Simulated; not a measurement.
# Cr2I4, a composed functional +U: a self-consistent calculation at fixed positions

Program: an electronic-structure code (development build), plane waves with its own PAW datasets. The cell is a known structure type with other elements put in, at an estimated volume. It was generated, and needn't be a real material.

## Input

Lengths are in Å, energies in eV and positions fractional. Keys for the starting density, mixing and convergence are left out.

```yaml
crystal:
  lattice:
    - [0.0, 6.92107, 0.0]
    - [-1.997942, 3.460535, 6.676293]
    - [1.997942, 3.460535, 6.676293]
  atoms:
    - { symbol: Cr, position: [0.0, 0.0, 0.0], spin: 3.0 }
    - { symbol: Cr, position: [0.5, 0.5, 0.5], spin: 3.0 }
    - { symbol: I, position: [0.208335, 0.125005, 0.124995] }
    - { symbol: I, position: [0.708335, 0.625005, 0.624995] }
    - { symbol: I, position: [0.291665, 0.374995, 0.375005] }
    - { symbol: I, position: [0.791665, 0.874995, 0.875005] }
kpoints:
  mp_grid: { grid: [3, 5, 5], shift: [0.0, 0.5, 0.5] }
magnetization:
  spin_polarized: true
scf:
  occupations: { method: fermi_dirac }
hamiltonian:
  pseudopotentials: { kind: paw }
  xc: { exchange: b88, correlation: lyp }
  hubbard:
    sites: [{ species: Cr, l: d, u_eff: 1.12 }]
    projectors: all-electron-ortho-atomic
basis:
  ecutwfc: 420
```

## Result

- Free energy: -36892.6582 eV per cell, -6148.7764 eV per atom (its zero depends on the PAW datasets)
- Energy extrapolated to zero smearing: -36892.5723 eV per cell
- Valence electrons: 96
- k-points at the start of the run: 24
- Spin: collinear
- Total spin moment of the cell: about 8.0 μB

Electrons near each atom are the smooth valence density's integral over a sphere (radii in Å: Cr 1.40, I 1.40). The spheres may overlap, only waves up to 11 Å⁻¹ are summed, and the values aren't ionic charges. The spin moments are the program's own, from other spheres that don't overlap.

| Atom | Electrons | Spin moment, μB |
|---|---|---|
| Cr 1 | 12.97 | 3.75 |
| Cr 2 | 12.97 | 3.75 |
| I 3 | 15.17 | -0.04 |
| I 4 | 15.17 | -0.04 |
| I 5 | 15.17 | -0.04 |
| I 6 | 15.17 | -0.04 |

Long-wave Fourier components of the smooth valence density, as its integral over the cell times exp(-iG·r), in electrons:

| h k l | d, Å | Re | Im |
|---|---|---|---|
| 0 1 1 | 6.676 | 25.3 | 0.00 |
| 1 0 1 | 3.461 | -2.28 | 0.00 |
| 1 1 0 | 3.461 | -2.28 | 0.00 |
| 2 1 1 | 3.461 | -2.28 | 0.00 |
| 0 2 2 | 3.338 | -24.1 | 0.00 |
| 1 0 -1 | 3.072 | 54.8 | 0.00 |
| 1 1 2 | 3.072 | -16.8 | 0.00 |
| 1 2 1 | 3.072 | -16.8 | 0.00 |
| 1 -1 0 | 3.072 | 54.8 | 0.00 |
| 2 0 0 | 3.072 | -16.8 | 0.00 |
| 2 2 2 | 3.072 | 54.8 | 0.00 |
| 1 3 2 | 2.402 | 32.1 | 0.00 |
| 1 2 3 | 2.402 | 32.1 | 0.00 |
| 1 -2 -1 | 2.402 | 32.3 | 0.00 |

This state isn't known to be the ground state.
